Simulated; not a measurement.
# Se4In4EuCsS2, PBE: a self-consistent calculation at fixed positions

Program: an electronic-structure code (development build), plane waves with its own PAW datasets. The cell is a stack of two films. It was generated, and needn't be a real material.

## Input

Lengths are in Å, energies in eV and positions fractional. Keys for the starting density, mixing and convergence are left out.

```yaml
crystal:
  lattice:
    - [8.915213, 0.003678, 0.006911]
    - [-0.577988, 4.13233, 0.00192]
    - [0.00848, 0.006268, 10.931381]
  atoms:
    - { symbol: Se, position: [0.137484, 0.843879, 0.207175] }
    - { symbol: Se, position: [0.978156, 0.369017, 0.531282] }
    - { symbol: In, position: [0.377701, 0.860853, 0.05853] }
    - { symbol: In, position: [0.210573, 0.341356, 0.370723] }
    - { symbol: Se, position: [0.797437, 0.383044, 0.166013] }
    - { symbol: Se, position: [0.652323, 0.864538, 0.488964] }
    - { symbol: In, position: [0.647137, 0.819654, 0.212726] }
    - { symbol: In, position: [0.45444, 0.330677, 0.515828] }
    - { symbol: Eu, position: [0.663072, 0.422131, 0.930086] }
    - { symbol: Cs, position: [0.133624, 0.178501, 0.790385] }
    - { symbol: S, position: [0.807437, 0.548871, 0.681724] }
    - { symbol: S, position: [0.414199, 0.846058, 0.851728] }
kpoints:
  mp_grid: { grid: [2, 4, 2], shift: [0.0, 0.5, 0.0] }
magnetization:
  spin_polarized: false
scf:
  occupations: { method: fermi_dirac }
  lower_state_search: "off"
hamiltonian:
  pseudopotentials: { kind: paw }
  xc: pbe
basis:
  ecutwfc: 420
```

## Result

- Free energy: -60506.3301 eV per cell, -5042.1942 eV per atom (its zero depends on the PAW datasets)
- Energy extrapolated to zero smearing: -60505.8075 eV per cell
- Valence electrons: 154
- k-points at the start of the run: 8
- Spin: not polarised

Electrons near each atom are the smooth valence density's integral over a sphere (radii in Å: Se 1.40, In 1.40, Eu 1.40, Cs 1.40, S 1.32). The spheres may overlap, only waves up to 11 Å⁻¹ are summed, and the values aren't ionic charges.

| Atom | Electrons |
|---|---|
| Se 1 | 14.90 |
| Se 2 | 14.88 |
| In 3 | 11.56 |
| In 4 | 11.40 |
| Se 5 | 15.12 |
| Se 6 | 14.82 |
| In 7 | 11.49 |
| In 8 | 11.41 |
| Eu 9 | 14.69 |
| Cs 10 | 6.72 |
| S 11 | 5.13 |
| S 12 | 5.36 |

Long-wave Fourier components of the smooth valence density, as its integral over the cell times exp(-iG·r), in electrons:

| h k l | d, Å | Re | Im |
|---|---|---|---|
| 0 0 1 | 10.931 | -7.65 | -26.1 |
| 1 0 0 | 8.830 | -9.42 | 13.6 |
| 1 0 1 | 6.875 | -13.2 | -1.53 |
| 1 0 -1 | 6.863 | -8.29 | 5.71 |
| 0 0 2 | 5.466 | 15.0 | -12.0 |
| 1 0 2 | 4.651 | -9.75 | -1.40 |
| 1 0 -2 | 4.644 | -33.6 | 19.3 |
| 2 0 0 | 4.415 | -14.7 | -23.3 |
| 0 1 0 | 4.133 | -12.4 | -3.73 |
| 2 0 1 | 4.096 | -31.5 | 22.6 |
| 2 0 -1 | 4.091 | -6.28 | -15.2 |
| 1 -1 0 | 3.959 | -11.8 | -1.72 |
| 0 1 1 | 3.867 | 19.0 | 7.48 |
| 0 1 -1 | 3.864 | -8.55 | 22.5 |

This state isn't known to be the ground state.
